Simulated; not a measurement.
# GeBe3, PBE: a self-consistent calculation at fixed positions

Program: an electronic-structure code (development build), plane waves with its own PAW datasets. The cell is a known structure type with other elements put in, then strained and with its atoms displaced. It was generated, and needn't be a real material.

## Input

Lengths are in Å, energies in eV and positions fractional. Keys for the starting density, mixing and convergence are left out.

```yaml
crystal:
  lattice:
    - [3.479474, -0.025948, -0.006219]
    - [-0.025948, 3.509935, -0.004578]
    - [-0.006219, -0.004578, 3.513339]
  atoms:
    - { symbol: Ge, position: [0.011703, 0.981071, 0.012932] }
    - { symbol: Be, position: [0.013435, 0.518174, 0.491888] }
    - { symbol: Be, position: [0.50544, 0.988057, 0.458932] }
    - { symbol: Be, position: [0.507971, 0.499956, 0.001135] }
kpoints:
  mp_grid: { grid: [5, 5, 5], shift: [0.0, 0.0, 0.0] }
magnetization:
  spin_polarized: false
scf:
  occupations: { method: fermi_dirac }
  lower_state_search: "off"
hamiltonian:
  pseudopotentials: { kind: paw }
  xc: pbe
basis:
  ecutwfc: 420
```

## Result

- Free energy: -4571.6989 eV per cell, -1142.9247 eV per atom (its zero depends on the PAW datasets)
- Energy extrapolated to zero smearing: -4571.6771 eV per cell
- Valence electrons: 20
- k-points at the start of the run: 63
- Spin: not polarised

Electrons near each atom are the smooth valence density's integral over a sphere (radii in Å: Ge 1.40, Be 1.31). The spheres may overlap, only waves up to 11 Å⁻¹ are summed, and the values aren't ionic charges.

| Atom | Electrons |
|---|---|
| Ge 1 | 13.30 |
| Be 2 | 2.02 |
| Be 3 | 2.04 |
| Be 4 | 2.04 |

Long-wave Fourier components of the smooth valence density, as its integral over the cell times exp(-iG·r), in electrons:

| h k l | d, Å | Re | Im |
|---|---|---|---|
| 0 0 1 | 3.513 | 9.69 | -1.15 |
| 0 1 0 | 3.510 | 9.62 | 1.43 |
| 1 0 0 | 3.479 | 9.62 | -0.78 |
| 1 -1 0 | 2.489 | 8.17 | -1.65 |
| 0 1 -1 | 2.486 | 8.15 | 1.72 |
| 0 1 1 | 2.480 | 8.33 | 0.18 |
| 1 0 -1 | 2.477 | 8.29 | 0.01 |
| 1 0 1 | 2.468 | 8.18 | -1.20 |
| 1 1 0 | 2.453 | 8.27 | 0.42 |
| 1 -1 -1 | 2.032 | 7.46 | -0.84 |
| 1 -1 1 | 2.030 | 7.22 | -1.96 |
| 1 1 -1 | 2.015 | 7.36 | 0.89 |
| 1 1 1 | 2.007 | 7.37 | -0.25 |
| 0 0 2 | 1.757 | 6.20 | -1.07 |

This state isn't known to be the ground state.
